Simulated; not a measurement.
# SnC2H6, r2SCAN: a self-consistent calculation at fixed positions

Program: an electronic-structure code (development build), plane waves with its own PAW datasets. The system is an isolated atom, molecule or cluster in a periodic box.

## Input

Lengths are in Å, energies in eV and positions fractional. Keys for the starting density, mixing and convergence are left out.

```yaml
crystal:
  lattice:
    - [10.433008, 0.0, 0.0]
    - [0.0, 13.216215, 0.0]
    - [0.0, 0.0, 10.254499]
  atoms:
    - { symbol: Sn, position: [0.565387884, 0.503951856, 0.40831056] }
    - { symbol: C, position: [0.513118729, 0.36979323, 0.516737037] }
    - { symbol: H, position: [0.444680291, 0.389974091, 0.59168944] }
    - { symbol: H, position: [0.460464346, 0.316809321, 0.43898437] }
    - { symbol: H, position: [0.59867566, 0.337643902, 0.551932967] }
    - { symbol: C, position: [0.473323103, 0.631524915, 0.485868184] }
    - { symbol: H, position: [0.409183603, 0.606859281, 0.570306663] }
    - { symbol: H, position: [0.546373696, 0.683190679, 0.519325227] }
    - { symbol: H, position: [0.40132434, 0.662588931, 0.412402361] }
kpoints:
  mp_grid: { grid: [1, 1, 1], shift: [0.0, 0.0, 0.0] }
magnetization:
  spin_polarized: false
scf:
  occupations: { method: gaussian, width: 0.0223 }
  lower_state_search: "off"
hamiltonian:
  pseudopotentials: { kind: paw }
  xc: r2scan
basis:
  ecutwfc: 500
```

## Result

- Free energy: -6636.2639 eV per cell, -737.3627 eV per atom (its zero depends on the PAW datasets)
- Energy extrapolated to zero smearing: -6636.2639 eV per cell
- Valence electrons: 28
- k-points at the start of the run: 1
- Spin: not polarised

Electrons near each atom are the smooth valence density's integral over a sphere (radii in Å: Sn 1.40, C 1.06, H 0.66). The spheres may overlap, only waves up to 11 Å⁻¹ are summed, and the values aren't ionic charges.

| Atom | Electrons |
|---|---|
| Sn 1 | 12.36 |
| C 2 | 4.38 |
| H 3 | 0.88 |
| H 4 | 0.75 |
| H 5 | 0.91 |
| C 6 | 4.38 |
| H 7 | 0.82 |
| H 8 | 0.88 |
| H 9 | 0.80 |

Long-wave Fourier components of the smooth valence density, as its integral over the cell times exp(-iG·r), in electrons:

| h k l | d, Å | Re | Im |
|---|---|---|---|
| 0 1 0 | 13.216 | -22.1 | 0.33 |
| 1 0 0 | 10.433 | -24.9 | 4.23 |
| 0 0 1 | 10.255 | -23.9 | -6.69 |
| 1 1 0 | 8.189 | 20.7 | -4.56 |
| 1 -1 0 | 8.189 | 18.4 | -4.17 |
| 0 1 1 | 8.102 | 19.6 | 6.20 |
| 0 1 -1 | 8.102 | 17.5 | -6.76 |
| 1 0 1 | 7.313 | 24.1 | 2.54 |
| 1 0 -1 | 7.313 | 18.7 | -8.93 |
| 0 2 0 | 6.608 | 9.95 | -0.58 |
| 1 1 1 | 6.399 | -21.3 | -2.04 |
| 1 1 -1 | 6.399 | -13.9 | 9.03 |
| 1 -1 1 | 6.399 | -17.3 | -2.45 |
| 1 -1 -1 | 6.399 | -13.6 | 8.76 |

This state isn't known to be the ground state.
